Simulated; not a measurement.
# Ag2S3SeFe2, r2SCAN: a self-consistent calculation at fixed positions

Program: an electronic-structure code (development build), plane waves with its own PAW datasets. The cell is a crystal's, with a point defect. It was generated, and needn't be a real material.

## Input

Lengths are in Å, energies in eV and positions fractional. Keys for the starting density, mixing and convergence are left out.

```yaml
crystal:
  lattice:
    - [-0.021202, 5.747326, 0.005558]
    - [5.870206, -0.021202, 0.000966]
    - [2.923623, 2.858004, -5.140498]
  atoms:
    - { symbol: Ag, position: [0.005336, 0.008103, 0.98998] }
    - { symbol: Ag, position: [0.773491, 0.216801, 0.510316] }
    - { symbol: S, position: [0.391786, 0.419186, 0.754074] }
    - { symbol: Se, position: [0.608668, 0.130207, 0.240873] }
    - { symbol: S, position: [0.858466, 0.859818, 0.752698] }
    - { symbol: S, position: [0.148925, 0.614669, 0.284925] }
    - { symbol: Fe, position: [0.505901, 0.447247, 0.008352] }
    - { symbol: Fe, position: [0.24989, 0.753349, 0.490768] }
kpoints:
  mp_grid: { grid: [4, 4, 4], shift: [0.0, 0.0, 0.5] }
magnetization:
  spin_polarized: false
scf:
  occupations: { method: fermi_dirac, width: 0.0645 }
  lower_state_search: "off"
hamiltonian:
  pseudopotentials: { kind: paw }
  xc: r2scan
basis:
  ecutwfc: 500
```

## Result

- Free energy: -32373.3800 eV per cell, -4046.6725 eV per atom (its zero depends on the PAW datasets)
- Energy extrapolated to zero smearing: -32373.3256 eV per cell
- Valence electrons: 104
- k-points at the start of the run: 32
- Spin: not polarised

Electrons near each atom are the smooth valence density's integral over a sphere (radii in Å: Ag 1.40, S 1.32, Se 1.40, Fe 1.40). The spheres may overlap, only waves up to 11 Å⁻¹ are summed, and the values aren't ionic charges.

| Atom | Electrons |
|---|---|
| Ag 1 | 18.04 |
| Ag 2 | 18.20 |
| S 3 | 5.40 |
| Se 4 | 15.39 |
| S 5 | 5.42 |
| S 6 | 5.37 |
| Fe 7 | 15.89 |
| Fe 8 | 15.66 |

Long-wave Fourier components of the smooth valence density, as its integral over the cell times exp(-iG·r), in electrons:

| h k l | d, Å | Re | Im |
|---|---|---|---|
| 0 0 1 | 5.144 | 0.03 | -8.59 |
| 0 1 0 | 5.099 | 11.6 | -13.0 |
| 0 1 1 | 5.098 | -6.17 | -9.94 |
| 1 0 0 | 5.021 | -4.00 | 7.75 |
| 1 0 1 | 5.013 | 1.24 | 8.46 |
| 1 -1 0 | 4.122 | -8.68 | 0.28 |
| 1 1 1 | 4.092 | 8.67 | 3.67 |
| 1 -1 -1 | 3.218 | 50.4 | -28.5 |
| 1 -1 1 | 3.215 | 46.4 | 11.3 |
| 1 1 0 | 3.205 | 49.3 | 22.6 |
| 1 1 2 | 3.200 | 49.5 | -16.0 |
| 0 1 -1 | 2.961 | 5.40 | 0.41 |
| 0 1 2 | 2.961 | -5.24 | 0.98 |
| 1 0 -1 | 2.947 | -4.46 | -8.22 |

This state isn't known to be the ground state.
